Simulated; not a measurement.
# B2Rb6C4, a composed functional: a self-consistent calculation at fixed positions

Program: an electronic-structure code (development build), plane waves with its own PAW datasets. The cell is a known structure type with other elements put in, at an estimated volume. It was generated, and needn't be a real material.

## Input

Lengths are in Å, energies in eV and positions fractional. Keys for the starting density, mixing and convergence are left out.

```yaml
crystal:
  lattice:
    - [4.54769, 4.402668, 0.0]
    - [4.54769, -4.402668, 0.0]
    - [3.151249, 0.0, -8.414967]
  atoms:
    - { symbol: B, position: [0.2147, 0.7853, 0.75] }
    - { symbol: B, position: [0.7853, 0.2147, 0.25] }
    - { symbol: Rb, position: [0.15627, 0.84373, 0.25] }
    - { symbol: Rb, position: [0.84373, 0.15627, 0.75] }
    - { symbol: C, position: [0.09941, 0.65795, 0.64484] }
    - { symbol: C, position: [0.34205, 0.90059, 0.85516] }
    - { symbol: C, position: [0.90059, 0.34205, 0.35516] }
    - { symbol: C, position: [0.65795, 0.09941, 0.14484] }
    - { symbol: Rb, position: [0.34199, 0.24225, 0.4823] }
    - { symbol: Rb, position: [0.75775, 0.65801, 0.0177] }
    - { symbol: Rb, position: [0.65801, 0.75775, 0.5177] }
    - { symbol: Rb, position: [0.24225, 0.34199, 0.9823] }
kpoints:
  mp_grid: { grid: [3, 3, 2], shift: [0.5, 0.5, 0.0] }
magnetization:
  spin_polarized: false
scf:
  occupations: { method: gaussian, width: 0.0501 }
  lower_state_search: "off"
hamiltonian:
  pseudopotentials: { kind: paw }
  xc:
    exchange: { pbe: { weight: 1.0, kappa: 0.943, mu: 0.1715 } }
    correlation: pbesol
basis:
  ecutwfc: 420
```

## Result

- Free energy: -20781.2255 eV per cell, -1731.7688 eV per atom (its zero depends on the PAW datasets)
- Energy extrapolated to zero smearing: -20781.2069 eV per cell
- Valence electrons: 76
- k-points at the start of the run: 8
- Spin: not polarised

Electrons near each atom are the smooth valence density's integral over a sphere (radii in Å: B 1.15, Rb 1.40, C 1.06). The spheres may overlap, only waves up to 11 Å⁻¹ are summed, and the values aren't ionic charges.

| Atom | Electrons |
|---|---|
| B 1 | 2.86 |
| B 2 | 2.86 |
| Rb 3 | 7.46 |
| Rb 4 | 7.46 |
| C 5 | 3.37 |
| C 6 | 3.37 |
| C 7 | 3.37 |
| C 8 | 3.37 |
| Rb 9 | 7.47 |
| Rb 10 | 7.47 |
| Rb 11 | 7.47 |
| Rb 12 | 7.47 |

Long-wave Fourier components of the smooth valence density, as its integral over the cell times exp(-iG·r), in electrons:

| h k l | d, Å | Re | Im |
|---|---|---|---|
| 0 1 0 | 6.122 | 4.00 | 0.00 |
| 1 0 0 | 6.122 | 4.00 | 0.00 |
| 0 1 1 | 5.678 | -3.68 | 0.00 |
| 1 0 1 | 5.678 | 3.68 | 0.00 |
| 0 1 -1 | 4.446 | 0.26 | 0.00 |
| 1 0 -1 | 4.446 | -0.26 | 0.00 |
| 1 -1 0 | 4.403 | -1.35 | 0.00 |
| 1 1 0 | 4.259 | -4.21 | 0.00 |
| 0 0 2 | 4.207 | 4.16 | 0.00 |
| 0 1 2 | 3.965 | -6.78 | 0.00 |
| 1 0 2 | 3.965 | -6.78 | 0.00 |
| 1 -1 -1 | 3.901 | 6.57 | 0.00 |
| 1 -1 1 | 3.901 | -6.57 | 0.00 |
| 1 1 2 | 3.715 | -22.9 | 0.00 |

This state isn't known to be the ground state.
